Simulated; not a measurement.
# Te3, PBEsol: a self-consistent calculation at fixed positions

Program: an electronic-structure code (development build), plane waves with its own PAW datasets. The cell matches entry 9008580 of the Crystallography Open Database, at 1.036 times its volume per atom.

## Input

Lengths are in Å, energies in eV and positions fractional. Keys for the starting density, mixing and convergence are left out.

```yaml
crystal:
  lattice:
    - [2.249802, 3.896758, 0.0]
    - [-2.249791, 3.896758, 0.0]
    - [0.0, 0.0, 5.984968]
  atoms:
    - { symbol: Te, position: [0.269, 0.731, 0.16667] }
    - { symbol: Te, position: [0.0, 0.269, 0.83334] }
    - { symbol: Te, position: [0.731, 0.0, 0.5] }
kpoints:
  mp_grid: { grid: [5, 5, 3], shift: [0.0, 0.0, 0.5] }
magnetization:
  spin_polarized: false
scf:
  occupations: { method: fermi_dirac }
  lower_state_search: "off"
hamiltonian:
  pseudopotentials: { kind: paw }
  xc: pbesol
basis:
  ecutwfc: 420
```

## Result

- Free energy: -20704.4846 eV per cell, -6901.4949 eV per atom (its zero depends on the PAW datasets)
- Energy extrapolated to zero smearing: -20704.4792 eV per cell
- Valence electrons: 48
- k-points at the start of the run: 12
- Spin: not polarised

Electrons near each atom are the smooth valence density's integral over a sphere (radii in Å: Te 1.40). The spheres may overlap, only waves up to 11 Å⁻¹ are summed, and the values aren't ionic charges.

| Atom | Electrons |
|---|---|
| Te 1 | 13.96 |
| Te 2 | 13.96 |
| Te 3 | 13.96 |

Long-wave Fourier components of the smooth valence density, as its integral over the cell times exp(-iG·r), in electrons:

| h k l | d, Å | Re | Im |
|---|---|---|---|
| 0 1 0 | 3.897 | 8.57 | 0.00 |
| 1 0 0 | 3.897 | 8.57 | 0.00 |
| 1 1 0 | 3.897 | 8.57 | 0.00 |
| 0 1 1 | 3.266 | 5.98 | 0.00 |
| 0 1 -1 | 3.266 | -28.4 | 0.00 |
| 1 0 1 | 3.266 | -2.99 | -5.18 |
| 1 0 -1 | 3.266 | 14.2 | -24.6 |
| 1 1 1 | 3.266 | 14.2 | -24.6 |
| 1 1 -1 | 3.266 | -2.99 | -5.18 |
| 0 1 2 | 2.373 | 21.0 | 0.00 |
| 0 1 -2 | 2.373 | -4.56 | 0.00 |
| 1 0 2 | 2.373 | -10.5 | 18.2 |
| 1 0 -2 | 2.373 | 2.28 | 3.95 |
| 1 1 2 | 2.373 | 2.28 | 3.95 |

This state isn't known to be the ground state.
